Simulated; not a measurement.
# Fe4P7As, a composed functional: a self-consistent calculation at fixed positions

Program: an electronic-structure code (development build), plane waves with its own PAW datasets. The cell is a crystal's, with a point defect. It was generated, and needn't be a real material.

## Input

Lengths are in Å, energies in eV and positions fractional. Keys for the starting density, mixing and convergence are left out.

```yaml
crystal:
  lattice:
    - [5.85168, 0.034488, 0.026824]
    - [0.028064, 4.848468, -0.027419]
    - [2.955085, -0.021572, 6.772545]
  atoms:
    - { symbol: Fe, position: [0.747178, 0.45465, 0.378065] }
    - { symbol: Fe, position: [0.754163, 0.941647, 0.098832] }
    - { symbol: Fe, position: [0.272831, 0.528522, 0.601943] }
    - { symbol: Fe, position: [0.2538, 0.048711, 0.896189] }
    - { symbol: P, position: [0.590671, 0.724462, 0.725781] }
    - { symbol: P, position: [0.939531, 0.289852, 0.784213] }
    - { symbol: P, position: [0.411004, 0.237161, 0.297834] }
    - { symbol: P, position: [0.054733, 0.779695, 0.192833] }
    - { symbol: As, position: [0.845707, 0.081958, 0.557886] }
    - { symbol: P, position: [0.649746, 0.586143, 0.90554] }
    - { symbol: P, position: [0.173989, 0.924963, 0.433565] }
    - { symbol: P, position: [0.322678, 0.441077, 0.077736] }
kpoints:
  mp_grid: { grid: [4, 4, 3], shift: [0.0, 0.5, 0.5] }
magnetization:
  spin_polarized: false
scf:
  occupations: { method: fermi_dirac }
  lower_state_search: "off"
hamiltonian:
  pseudopotentials: { kind: paw }
  xc: { exchange: r2scan, correlation: pbesol }
basis:
  ecutwfc: 500
```

## Result

- Free energy: -28148.4179 eV per cell, -2345.7015 eV per atom (its zero depends on the PAW datasets)
- Energy extrapolated to zero smearing: -28148.1942 eV per cell
- Valence electrons: 114
- k-points at the start of the run: 24
- Spin: not polarised

Electrons near each atom are the smooth valence density's integral over a sphere (radii in Å: Fe 1.40, P 1.39, As 1.40). The spheres may overlap, only waves up to 11 Å⁻¹ are summed, and the values aren't ionic charges.

| Atom | Electrons |
|---|---|
| Fe 1 | 15.50 |
| Fe 2 | 15.56 |
| Fe 3 | 15.65 |
| Fe 4 | 15.50 |
| P 5 | 5.65 |
| P 6 | 5.10 |
| P 7 | 5.13 |
| P 8 | 5.03 |
| As 9 | 14.95 |
| P 10 | 6.17 |
| P 11 | 5.62 |
| P 12 | 5.32 |

Long-wave Fourier components of the smooth valence density, as its integral over the cell times exp(-iG·r), in electrons:

| h k l | d, Å | Re | Im |
|---|---|---|---|
| 0 0 1 | 6.759 | -7.74 | 2.85 |
| 1 0 1 | 5.387 | 14.4 | -6.01 |
| 1 0 0 | 5.352 | 3.68 | 7.48 |
| 0 1 0 | 4.848 | 6.63 | -4.73 |
| 0 1 -1 | 3.961 | 21.0 | 4.73 |
| 0 1 1 | 3.918 | 25.5 | 8.88 |
| 1 1 0 | 3.621 | 11.0 | 2.69 |
| 1 1 1 | 3.615 | -15.0 | -1.86 |
| 1 -1 1 | 3.593 | -2.48 | -7.42 |
| 1 0 2 | 3.586 | 7.52 | -1.95 |
| 1 -1 0 | 3.566 | 10.4 | 8.59 |
| 1 0 -1 | 3.554 | -25.7 | -5.87 |
| 0 0 2 | 3.379 | 15.2 | -4.47 |
| 2 0 1 | 2.926 | -1.62 | -8.79 |

This state isn't known to be the ground state.
